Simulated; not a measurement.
# Ge4Hf4, a composed functional: a self-consistent calculation at fixed positions

Program: an electronic-structure code (development build), plane waves with its own PAW datasets. The cell is a known structure type with other elements put in, at an estimated volume. It was generated, and needn't be a real material.

## Input

Lengths are in Å, energies in eV and positions fractional. Keys for the starting density, mixing and convergence are left out.

```yaml
crystal:
  lattice:
    - [5.295445, 0.0, 0.0]
    - [0.0, 5.295445, 0.0]
    - [0.0, 0.0, 5.295445]
  atoms:
    - { symbol: Ge, position: [0.845, 0.845, 0.845] }
    - { symbol: Ge, position: [0.655, 0.155, 0.345] }
    - { symbol: Ge, position: [0.345, 0.655, 0.155] }
    - { symbol: Ge, position: [0.155, 0.345, 0.655] }
    - { symbol: Hf, position: [0.155, 0.155, 0.155] }
    - { symbol: Hf, position: [0.345, 0.845, 0.655] }
    - { symbol: Hf, position: [0.655, 0.345, 0.845] }
    - { symbol: Hf, position: [0.845, 0.655, 0.345] }
kpoints:
  mp_grid: { grid: [2, 2, 2], shift: [0, 0, 0] }
magnetization:
  spin_polarized: false
scf:
  occupations: { method: fermi_dirac, width: 0.1405 }
hamiltonian:
  pseudopotentials: { kind: paw }
  xc:
    exchange: pbe
    correlation: pbe
    exx: { coeff: 0.461, omega: 0.2 }
basis:
  ecutwfc: 420
```

## Result

The hybrid ran on the mesh above. Its free energy and density were then corrected to a 4×4×4 mesh, by adding the change that a PBE run showed between the two meshes.

- Free energy: -80078.6817 eV per cell, -10009.8352 eV per atom (its zero depends on the PAW datasets)
- Valence electrons: 160
- k-points at the start of the run: 4
- Spin: not polarised

Electrons near each atom are the smooth valence density's integral over a sphere (radii in Å: Ge 1.40, Hf 1.40). The spheres may overlap, only waves up to 11 Å⁻¹ are summed, and the values aren't ionic charges.

| Atom | Electrons |
|---|---|
| Ge 1 | 13.10 |
| Ge 2 | 13.10 |
| Ge 3 | 13.10 |
| Ge 4 | 13.10 |
| Hf 5 | 23.91 |
| Hf 6 | 23.91 |
| Hf 7 | 23.91 |
| Hf 8 | 23.91 |

Long-wave Fourier components of the smooth valence density, as the integral over the cell of the density times exp(-iG·r), in electrons:

| h k l | d, Å | Re | Im |
|---|---|---|---|
| 0 1 1 | 3.744 | 0.00 | -16.5 |
| 0 1 -1 | 3.744 | 0.00 | -16.5 |
| 1 0 1 | 3.744 | 0.00 | -16.5 |
| 1 0 -1 | 3.744 | 0.00 | 16.5 |
| 1 1 0 | 3.744 | 0.00 | -16.5 |
| 1 -1 0 | 3.744 | 0.00 | -16.5 |
| 1 1 1 | 3.057 | 19.3 | 17.4 |
| 1 1 -1 | 3.057 | 19.3 | -17.4 |
| 1 -1 1 | 3.057 | 19.3 | -17.4 |
| 1 -1 -1 | 3.057 | 19.3 | 17.4 |
| 0 0 2 | 2.648 | -36.5 | 0.00 |
| 0 2 0 | 2.648 | -36.5 | 0.00 |
| 2 0 0 | 2.648 | -36.5 | 0.00 |
| 0 1 2 | 2.368 | 0.00 | -12.6 |

This state isn't known to be the ground state.
